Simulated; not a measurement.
# Ge2Zr2O8, PBE with spin-orbit coupling: a self-consistent calculation at fixed positions

Program: an electronic-structure code (development build), plane waves with its own PAW datasets. The cell is a known structure type with other elements put in, at an estimated volume. It was generated, and needn't be a real material.

## Input

Lengths are in Å, energies in eV and positions fractional. Keys for the starting density, mixing and convergence are left out.

```yaml
crystal:
  lattice:
    - [-3.394945, 3.394945, 3.064174]
    - [3.394945, -3.394945, 3.064174]
    - [3.394945, 3.394945, -3.064174]
  atoms:
    - { symbol: Ge, position: [0.375, 0.625, 0.75] }
    - { symbol: Ge, position: [0.625, 0.375, 0.25] }
    - { symbol: Zr, position: [0.875, 0.125, 0.75] }
    - { symbol: Zr, position: [0.125, 0.875, 0.25] }
    - { symbol: O, position: [0.2627, 0.1964, 0.0663] }
    - { symbol: O, position: [0.1964, 0.6301, 0.9337] }
    - { symbol: O, position: [0.6301, 0.1964, 0.4337] }
    - { symbol: O, position: [0.1964, 0.2627, 0.5663] }
    - { symbol: O, position: [0.7373, 0.8036, 0.9337] }
    - { symbol: O, position: [0.8036, 0.7373, 0.4337] }
    - { symbol: O, position: [0.3699, 0.8036, 0.5663] }
    - { symbol: O, position: [0.8036, 0.3699, 0.0663] }
kpoints:
  mp_grid: { grid: [4, 4, 4], shift: [0.0, 0.0, 0.0] }
magnetization:
  noncollinear: true
  spin_orbit: true
scf:
  occupations: { method: cold, width: 0.049 }
hamiltonian:
  pseudopotentials: { kind: paw_fr }
  xc: pbe
basis:
  ecutwfc: 420
```

## Result

- Free energy: -21507.7051 eV per cell, -1792.3088 eV per atom (its zero depends on the PAW datasets)
- Energy extrapolated to zero smearing: -21507.7051 eV per cell
- Valence electrons: 100
- k-points at the start of the run: 13
- Spin: spinor wavefunctions, with every site's spin moment under 0.01 μB

Electrons near each atom are the smooth valence density's integral over a sphere (radii in Å: Ge 1.40, Zr 1.40, O 0.95). The spheres may overlap, only waves up to 11 Å⁻¹ are summed, and the values aren't ionic charges.

| Atom | Electrons |
|---|---|
| Ge 1 | 16.38 |
| Ge 2 | 16.38 |
| Zr 3 | 9.94 |
| Zr 4 | 9.94 |
| O 5 | 5.87 |
| O 6 | 5.87 |
| O 7 | 5.87 |
| O 8 | 5.87 |
| O 9 | 5.87 |
| O 10 | 5.87 |
| O 11 | 5.87 |
| O 12 | 5.87 |

Long-wave Fourier components of the smooth valence density, as the integral over the cell of the density times exp(-iG·r), in electrons:

| h k l | d, Å | Re | Im |
|---|---|---|---|
| 0 1 0 | 4.549 | -5.49 | 0.00 |
| 0 1 -1 | 4.549 | 5.49 | 0.00 |
| 1 0 0 | 4.549 | -5.49 | 0.00 |
| 1 0 -1 | 4.549 | -5.49 | 0.00 |
| 1 -1 -1 | 3.395 | 39.5 | 0.00 |
| 1 -1 1 | 3.395 | -39.5 | 0.00 |
| 1 -2 0 | 2.721 | 15.7 | 0.00 |
| 0 1 1 | 2.721 | -15.7 | 0.00 |
| 0 1 -2 | 2.721 | 15.7 | 0.00 |
| 1 0 1 | 2.721 | 15.7 | 0.00 |
| 1 0 -2 | 2.721 | 15.7 | 0.00 |
| 1 -2 1 | 2.721 | 15.7 | 0.00 |
| 2 -1 0 | 2.721 | 15.7 | 0.00 |
| 2 -1 -1 | 2.721 | -15.7 | 0.00 |

This state isn't known to be the ground state.
